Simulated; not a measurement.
# Rb2I6Pd2, PBE: a self-consistent calculation at fixed positions

Program: an electronic-structure code (development build), plane waves with its own PAW datasets. The cell is a known structure type with other elements put in, at an estimated volume. It was generated, and needn't be a real material.

## Input

Lengths are in Å, energies in eV and positions fractional. Keys for the starting density, mixing and convergence are left out.

```yaml
crystal:
  lattice:
    - [8.046287, 0.0, 0.0]
    - [-4.023143, 6.968291, 0.0]
    - [0.0, 0.0, 6.835905]
  atoms:
    - { symbol: Rb, position: [0.3333, 0.6667, 0.75] }
    - { symbol: Rb, position: [0.6666, 0.3333, 0.25] }
    - { symbol: I, position: [0.1653, 0.8347, 0.25] }
    - { symbol: I, position: [0.3306, 0.1653, 0.75] }
    - { symbol: I, position: [0.1653, 0.3306, 0.25] }
    - { symbol: I, position: [0.8347, 0.1653, 0.75] }
    - { symbol: I, position: [0.6694, 0.8347, 0.25] }
    - { symbol: I, position: [0.8347, 0.6694, 0.75] }
    - { symbol: Pd, position: [0.0, 0.0, 0.0] }
    - { symbol: Pd, position: [0.0, 0.0, 0.5] }
kpoints:
  mp_grid: { grid: [3, 3, 3], shift: [0.0, 0.0, 0.0] }
magnetization:
  spin_polarized: false
scf:
  occupations: { method: fermi_dirac }
  lower_state_search: "off"
hamiltonian:
  pseudopotentials: { kind: paw }
  xc: pbe
basis:
  ecutwfc: 420
```

## Result

- Free energy: -65564.3967 eV per cell, -6556.4397 eV per atom (its zero depends on the PAW datasets)
- Energy extrapolated to zero smearing: -65564.2456 eV per cell
- Valence electrons: 156
- k-points at the start of the run: 8
- Spin: not polarised

Electrons near each atom are the smooth valence density's integral over a sphere (radii in Å: Rb 1.40, I 1.40, Pd 1.40). The spheres may overlap, only waves up to 11 Å⁻¹ are summed, and the values aren't ionic charges.

| Atom | Electrons |
|---|---|
| Rb 1 | 7.44 |
| Rb 2 | 7.44 |
| I 3 | 15.08 |
| I 4 | 15.08 |
| I 5 | 15.08 |
| I 6 | 15.08 |
| I 7 | 15.08 |
| I 8 | 15.08 |
| Pd 9 | 17.08 |
| Pd 10 | 17.08 |

Long-wave Fourier components of the smooth valence density, as its integral over the cell times exp(-iG·r), in electrons:

| h k l | d, Å | Re | Im |
|---|---|---|---|
| 0 1 0 | 6.968 | 41.6 | 0.00 |
| 1 -1 0 | 6.968 | 41.6 | 0.00 |
| 1 0 0 | 6.968 | 41.6 | 0.00 |
| 0 1 1 | 4.880 | 12.2 | 0.00 |
| 0 1 -1 | 4.880 | -12.2 | 0.00 |
| 1 0 1 | 4.880 | -12.2 | 0.00 |
| 1 0 -1 | 4.880 | 12.2 | 0.00 |
| 1 -1 1 | 4.880 | 12.2 | 0.00 |
| 1 -1 -1 | 4.880 | -12.2 | 0.00 |
| 1 1 0 | 4.023 | 13.8 | 0.00 |
| 1 -2 0 | 4.023 | 13.8 | 0.00 |
| 2 -1 0 | 4.023 | 13.8 | 0.01 |
| 0 2 0 | 3.484 | -13.2 | 0.00 |
| 2 -2 0 | 3.484 | -13.2 | 0.00 |

This state isn't known to be the ground state.
